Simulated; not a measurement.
# Ti2Os2, a composed functional: a self-consistent calculation at fixed positions

Program: an electronic-structure code (development build), plane waves with its own PAW datasets. The cell is strained, with displaced atoms. It was generated, and needn't be a real material.

## Input

Lengths are in Å, energies in eV and positions fractional. Keys for the starting density, mixing and convergence are left out.

```yaml
crystal:
  lattice:
    - [6.0981, 0.015249, -0.05807]
    - [0.007624, 3.048894, 0.033653]
    - [-0.029035, 0.033653, 3.026807]
  atoms:
    - { symbol: Ti, position: [0.261702, 0.547286, 0.444186], spin: 1.0 }
    - { symbol: Ti, position: [0.762235, 0.481402, 0.545523], spin: 1.0 }
    - { symbol: Os, position: [0.028763, 0.005618, 0.964303], spin: 2.0 }
    - { symbol: Os, position: [0.471176, 0.999183, 0.984408], spin: 2.0 }
kpoints:
  mp_grid: { grid: [2, 4, 4], shift: [0, 0, 0] }
magnetization:
  spin_polarized: true
scf:
  occupations: { method: fermi_dirac }
hamiltonian:
  pseudopotentials: { kind: paw }
  xc:
    exchange: hjs_pbesol
    correlation: pbesol
    exx: { coeff: 0.34, omega: 0.239 }
basis:
  ecutwfc: 420
```

## Result

The hybrid ran on the mesh above. Its free energy and density were then corrected to a 3×6×6 mesh, by adding the change that a PBEsol run showed between the two meshes.

- Free energy: -27568.6047 eV per cell, -6892.1512 eV per atom (its zero depends on the PAW datasets)
- Valence electrons: 56
- k-points at the start of the run: 20
- Spin: collinear, with every site's spin moment under 0.01 μB

Electrons near each atom are the smooth valence density's integral over a sphere (radii in Å: Ti 1.40, Os 1.40). The spheres may overlap, only waves up to 11 Å⁻¹ are summed, and the values aren't ionic charges.

| Atom | Electrons |
|---|---|
| Ti 1 | 11.88 |
| Ti 2 | 11.13 |
| Os 3 | 15.24 |
| Os 4 | 15.27 |

Long-wave Fourier components of the smooth valence density, as its integral over the cell times exp(-iG·r), in electrons:

| h k l | d, Å | Re | Im |
|---|---|---|---|
| 1 0 0 | 6.097 | 0.04 | -5.02 |
| 2 0 0 | 3.049 | 2.81 | 2.25 |
| 0 1 0 | 3.048 | 4.20 | 1.05 |
| 0 0 1 | 3.026 | 4.28 | 2.50 |
| 1 1 0 | 2.732 | 2.65 | -3.67 |
| 1 0 -1 | 2.731 | 3.50 | -4.32 |
| 1 -1 0 | 2.721 | -2.73 | -2.57 |
| 1 0 1 | 2.690 | -3.85 | -1.60 |
| 0 1 1 | 2.172 | 21.9 | 1.10 |
| 2 0 -1 | 2.168 | 20.2 | -3.50 |
| 2 1 0 | 2.161 | 20.6 | -2.57 |
| 2 -1 0 | 2.150 | 20.9 | -0.43 |
| 2 0 1 | 2.127 | 20.2 | 0.62 |
| 0 1 -1 | 2.124 | 19.7 | -3.07 |

This state isn't known to be the ground state.
